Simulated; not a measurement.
# Ti4Sn2O8, a composed functional: a self-consistent calculation at fixed positions

Program: an electronic-structure code (development build), plane waves with its own PAW datasets. The cell is a known structure type with other elements put in, then strained and with its atoms displaced. It was generated, and needn't be a real material.

## Input

Lengths are in Å, energies in eV and positions fractional. Keys for the starting density, mixing and convergence are left out.

```yaml
crystal:
  lattice:
    - [-3.345491, -0.100822, 5.231594]
    - [2.953184, 0.068453, 4.998269]
    - [3.31511, 6.04523, -0.135515]
  atoms:
    - { symbol: Ti, position: [0.475235, 0.482428, 0.246001] }
    - { symbol: Ti, position: [0.78423, 0.764246, 0.239132] }
    - { symbol: Ti, position: [0.519838, 0.514103, 0.764902] }
    - { symbol: Ti, position: [0.250737, 0.218584, 0.756846] }
    - { symbol: Sn, position: [0.12467, 0.14996, 0.235222] }
    - { symbol: Sn, position: [0.851092, 0.902076, 0.73713] }
    - { symbol: O, position: [0.333085, 0.145313, 0.113093] }
    - { symbol: O, position: [0.138332, 0.316667, 0.406295] }
    - { symbol: O, position: [0.284799, 0.767156, 0.400347] }
    - { symbol: O, position: [0.775903, 0.267322, 0.100368] }
    - { symbol: O, position: [0.664211, 0.877506, 0.883831] }
    - { symbol: O, position: [0.882857, 0.680014, 0.597539] }
    - { symbol: O, position: [0.736767, 0.226336, 0.601796] }
    - { symbol: O, position: [0.228853, 0.733366, 0.918544] }
kpoints:
  mp_grid: { grid: [4, 4, 3], shift: [0.5, 0.0, 0.0] }
magnetization:
  spin_polarized: false
scf:
  occupations: { method: gaussian, width: 0.0166 }
  lower_state_search: "off"
hamiltonian:
  pseudopotentials: { kind: paw }
  xc: { exchange: r2scan, correlation: pbesol }
basis:
  ecutwfc: 500
```

## Result

- Free energy: -26682.6995 eV per cell, -1905.9071 eV per atom (its zero depends on the PAW datasets)
- Energy extrapolated to zero smearing: -26682.6984 eV per cell
- Valence electrons: 124
- k-points at the start of the run: 24
- Spin: not polarised

Electrons near each atom are the smooth valence density's integral over a sphere (radii in Å: Ti 1.40, Sn 1.40, O 0.95). The spheres may overlap, only waves up to 11 Å⁻¹ are summed, and the values aren't ionic charges.

| Atom | Electrons |
|---|---|
| Ti 1 | 10.74 |
| Ti 2 | 10.61 |
| Ti 3 | 10.69 |
| Ti 4 | 10.68 |
| Sn 5 | 14.56 |
| Sn 6 | 14.88 |
| O 7 | 5.89 |
| O 8 | 5.96 |
| O 9 | 5.82 |
| O 10 | 5.87 |
| O 11 | 5.89 |
| O 12 | 5.87 |
| O 13 | 6.12 |
| O 14 | 5.80 |

Long-wave Fourier components of the smooth valence density, as its integral over the cell times exp(-iG·r), in electrons:

| h k l | d, Å | Re | Im |
|---|---|---|---|
| 0 0 1 | 5.954 | 1.97 | -0.31 |
| 1 0 -1 | 5.118 | 2.76 | 1.63 |
| 1 1 0 | 5.104 | -1.36 | 2.25 |
| 1 0 0 | 4.928 | -0.86 | 0.04 |
| 0 1 1 | 4.824 | -2.34 | 2.93 |
| 0 1 0 | 4.675 | 1.76 | -3.00 |
| 1 1 -1 | 3.881 | 18.3 | -2.48 |
| 1 1 1 | 3.869 | -16.8 | -0.05 |
| 1 0 -2 | 3.305 | -12.8 | 2.63 |
| 0 1 2 | 3.218 | -14.9 | 0.25 |
| 1 0 1 | 3.153 | -16.7 | -3.14 |
| 1 -1 -1 | 3.139 | 1.55 | 0.26 |
| 0 1 -1 | 3.086 | 12.0 | -4.00 |
| 2 1 -1 | 3.013 | 34.4 | -4.07 |

This state isn't known to be the ground state.
